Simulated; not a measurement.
# Rh4La4Mg2, PBE: a self-consistent calculation at fixed positions

Program: an electronic-structure code (development build), plane waves with its own PAW datasets. The cell is a known structure type with other elements put in, then strained and with its atoms displaced. It was generated, and needn't be a real material.

## Input

Lengths are in Å, energies in eV and positions fractional. Keys for the starting density, mixing and convergence are left out.

```yaml
crystal:
  lattice:
    - [7.873108, -0.047466, -0.107734]
    - [-0.047466, 7.845259, -0.001208]
    - [-0.053903, -0.000604, 3.902617]
  atoms:
    - { symbol: Rh, position: [0.412251, 0.870655, 0.995378] }
    - { symbol: Rh, position: [0.110447, 0.370766, 0.95653] }
    - { symbol: Rh, position: [0.621505, 0.109262, 0.970273] }
    - { symbol: Rh, position: [0.86252, 0.623586, 0.995446] }
    - { symbol: La, position: [0.161752, 0.663979, 0.509119] }
    - { symbol: La, position: [0.322689, 0.1837, 0.510879] }
    - { symbol: La, position: [0.818571, 0.318134, 0.460918] }
    - { symbol: La, position: [0.676022, 0.791836, 0.507979] }
    - { symbol: Mg, position: [0.997421, 0.993879, 0.97759] }
    - { symbol: Mg, position: [0.49863, 0.490661, 0.033528] }
kpoints:
  mp_grid: { grid: [3, 3, 5], shift: [0.0, 0.5, 0.0] }
magnetization:
  spin_polarized: false
scf:
  occupations: { method: fermi_dirac }
  lower_state_search: "off"
hamiltonian:
  pseudopotentials: { kind: paw }
  xc: pbe
basis:
  ecutwfc: 420
```

## Result

- Free energy: -54464.8272 eV per cell, -5446.4827 eV per atom (its zero depends on the PAW datasets)
- Energy extrapolated to zero smearing: -54464.7062 eV per cell
- Valence electrons: 132
- k-points at the start of the run: 23
- Spin: not polarised

Electrons near each atom are the smooth valence density's integral over a sphere (radii in Å: Rh 1.40, La 1.40, Mg 1.40). The spheres may overlap, only waves up to 11 Å⁻¹ are summed, and the values aren't ionic charges.

| Atom | Electrons |
|---|---|
| Rh 1 | 16.27 |
| Rh 2 | 16.29 |
| Rh 3 | 16.29 |
| Rh 4 | 16.35 |
| La 5 | 8.26 |
| La 6 | 8.27 |
| La 7 | 8.31 |
| La 8 | 8.39 |
| Mg 9 | 8.88 |
| Mg 10 | 8.94 |

Long-wave Fourier components of the smooth valence density, as its integral over the cell times exp(-iG·r), in electrons:

| h k l | d, Å | Re | Im |
|---|---|---|---|
| 1 0 0 | 7.870 | -2.00 | 5.17 |
| 0 1 0 | 7.845 | -1.52 | 0.87 |
| 1 -1 0 | 5.590 | -16.3 | 3.48 |
| 1 1 0 | 5.523 | -23.6 | -2.00 |
| 2 0 0 | 3.935 | 8.96 | -1.80 |
| 0 2 0 | 3.922 | 1.39 | -0.37 |
| 0 0 1 | 3.901 | 43.4 | 5.71 |
| 2 -1 0 | 3.535 | 22.0 | -2.37 |
| 1 0 -1 | 3.534 | -4.07 | 0.66 |
| 1 -2 0 | 3.528 | -19.1 | 1.56 |
| 2 1 0 | 3.501 | -13.0 | 0.71 |
| 0 1 -1 | 3.494 | 0.30 | -1.72 |
| 1 2 0 | 3.494 | 17.9 | -0.11 |
| 0 1 1 | 3.493 | 4.07 | 3.67 |

This state isn't known to be the ground state.
